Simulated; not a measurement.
# K3HgP2, r2SCAN: a self-consistent calculation at fixed positions

Program: an electronic-structure code (development build), plane waves with its own PAW datasets. The cell is a crystal's, with a point defect. It was generated, and needn't be a real material.

## Input

Lengths are in Å, energies in eV and positions fractional. Keys for the starting density, mixing and convergence are left out.

```yaml
crystal:
  lattice:
    - [2.625591, 4.740146, 0.131915]
    - [-2.764696, 4.820458, 0.00739]
    - [0.243823, -3.059333, 8.998783]
  atoms:
    - { symbol: K, position: [0.387431, 0.391791, 0.179795] }
    - { symbol: K, position: [0.639684, 0.574067, 0.82909] }
    - { symbol: Hg, position: [0.924877, 0.029657, 0.011372] }
    - { symbol: P, position: [0.065253, 0.085132, 0.257129] }
    - { symbol: P, position: [0.932421, 0.952414, 0.730026] }
    - { symbol: K, position: [0.790018, 0.809513, 0.384854] }
kpoints:
  mp_grid: { grid: [4, 4, 2], shift: [0.0, 0.5, 0.5] }
magnetization:
  spin_polarized: false
scf:
  occupations: { method: gaussian, width: 0.075 }
  lower_state_search: "off"
hamiltonian:
  pseudopotentials: { kind: paw }
  xc: r2scan
total_charge: -2
basis:
  ecutwfc: 500
```

## Result

- Free energy: -19965.8178 eV per cell, -3327.6363 eV per atom (its zero depends on the PAW datasets)
- Energy extrapolated to zero smearing: -19965.8106 eV per cell
- Valence electrons: 59
- k-points at the start of the run: 16
- Spin: not polarised

Electrons near each atom are the smooth valence density's integral over a sphere (radii in Å: K 1.40, Hg 1.40, P 1.39). The spheres may overlap, only waves up to 11 Å⁻¹ are summed, and the values aren't ionic charges.

| Atom | Electrons |
|---|---|
| K 1 | 7.93 |
| K 2 | 7.91 |
| Hg 3 | 18.87 |
| P 4 | 4.68 |
| P 5 | 4.37 |
| K 6 | 7.89 |

Long-wave Fourier components of the smooth valence density, as its integral over the cell times exp(-iG·r), in electrons:

| h k l | d, Å | Re | Im |
|---|---|---|---|
| 0 0 1 | 9.035 | 19.3 | -6.89 |
| 1 1 -1 | 4.681 | 11.0 | -2.09 |
| 0 1 0 | 4.662 | 13.6 | 1.25 |
| 1 0 0 | 4.606 | 13.1 | 14.7 |
| 1 1 0 | 4.548 | 17.2 | 7.92 |
| 0 1 -1 | 4.521 | 13.6 | -4.97 |
| 0 0 2 | 4.518 | 1.93 | 4.11 |
| 1 0 -1 | 4.312 | 14.2 | 4.28 |
| 1 0 1 | 3.923 | 2.11 | 1.59 |
| 1 1 -2 | 3.851 | 0.86 | 11.4 |
| 0 1 1 | 3.845 | 3.22 | -10.1 |
| 1 1 1 | 3.638 | 26.9 | 3.79 |
| 0 1 -2 | 3.620 | 25.7 | 0.70 |
| 1 0 -2 | 3.432 | 23.3 | 7.34 |

This state isn't known to be the ground state.
